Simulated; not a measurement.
# Fe2Rh4S8, a composed functional: a self-consistent calculation at fixed positions

Program: an electronic-structure code (development build), plane waves with its own PAW datasets. The cell is a known structure type with other elements put in, then strained and with its atoms displaced. It was generated, and needn't be a real material.

## Input

Lengths are in Å, energies in eV and positions fractional. Keys for the starting density, mixing and convergence are left out.

```yaml
crystal:
  lattice:
    - [-0.024026, 4.964792, 5.15283]
    - [4.938552, -0.003419, 5.132223]
    - [4.800413, 4.806047, 0.134719]
  atoms:
    - { symbol: Fe, position: [0.129374, 0.122017, 0.108543] }
    - { symbol: Fe, position: [0.87287, 0.870615, 0.889665] }
    - { symbol: Rh, position: [0.511715, 0.507407, 0.506715] }
    - { symbol: Rh, position: [0.000123, 0.495805, 0.498045] }
    - { symbol: Rh, position: [0.507465, 0.491779, 0.984439] }
    - { symbol: Rh, position: [0.502468, 0.997797, 0.489692] }
    - { symbol: S, position: [0.286395, 0.263795, 0.255532] }
    - { symbol: S, position: [0.262413, 0.753179, 0.734585] }
    - { symbol: S, position: [0.259364, 0.253874, 0.732241] }
    - { symbol: S, position: [0.741278, 0.261488, 0.747596] }
    - { symbol: S, position: [0.72288, 0.238677, 0.28764] }
    - { symbol: S, position: [0.761743, 0.744168, 0.730912] }
    - { symbol: S, position: [0.237176, 0.714326, 0.252488] }
    - { symbol: S, position: [0.733023, 0.756849, 0.266679] }
kpoints:
  mp_grid: { grid: [3, 3, 3], shift: [0.5, 0.5, 0.5] }
magnetization:
  spin_polarized: false
scf:
  occupations: { method: fermi_dirac, width: 0.0124 }
  lower_state_search: "off"
hamiltonian:
  pseudopotentials: { kind: paw }
  xc: { exchange: r2scan, correlation: pbesol }
basis:
  ecutwfc: 500
```

## Result

- Free energy: -41946.0295 eV per cell, -2996.1450 eV per atom (its zero depends on the PAW datasets)
- Energy extrapolated to zero smearing: -41946.0262 eV per cell
- Valence electrons: 148
- k-points at the start of the run: 14
- Spin: not polarised

Electrons near each atom are the smooth valence density's integral over a sphere (radii in Å: Fe 1.40, Rh 1.40, S 1.32). The spheres may overlap, only waves up to 11 Å⁻¹ are summed, and the values aren't ionic charges.

| Atom | Electrons |
|---|---|
| Fe 1 | 15.64 |
| Fe 2 | 15.98 |
| Rh 3 | 16.41 |
| Rh 4 | 16.49 |
| Rh 5 | 16.46 |
| Rh 6 | 16.63 |
| S 7 | 5.64 |
| S 8 | 5.53 |
| S 9 | 5.55 |
| S 10 | 5.60 |
| S 11 | 5.44 |
| S 12 | 5.47 |
| S 13 | 5.46 |
| S 14 | 5.69 |

Long-wave Fourier components of the smooth valence density, as its integral over the cell times exp(-iG·r), in electrons:

| h k l | d, Å | Re | Im |
|---|---|---|---|
| 1 0 0 | 5.789 | -12.2 | 1.93 |
| 0 1 0 | 5.758 | -10.7 | 0.16 |
| 1 1 1 | 5.745 | 14.6 | 4.84 |
| 0 0 1 | 5.544 | -10.6 | 1.16 |
| 1 1 0 | 5.072 | -0.89 | 1.57 |
| 1 0 1 | 4.883 | 2.22 | -1.39 |
| 0 1 1 | 4.878 | 2.75 | -3.17 |
| 2 1 1 | 3.575 | -25.4 | -7.05 |
| 1 2 1 | 3.558 | -25.5 | -4.91 |
| 1 -1 0 | 3.511 | 24.5 | -2.08 |
| 1 0 -1 | 3.475 | 24.7 | -1.42 |
| 0 1 -1 | 3.463 | 24.4 | 1.57 |
| 1 1 2 | 3.394 | -24.3 | -3.90 |
| 2 2 1 | 3.075 | -37.6 | 3.28 |

This state isn't known to be the ground state.
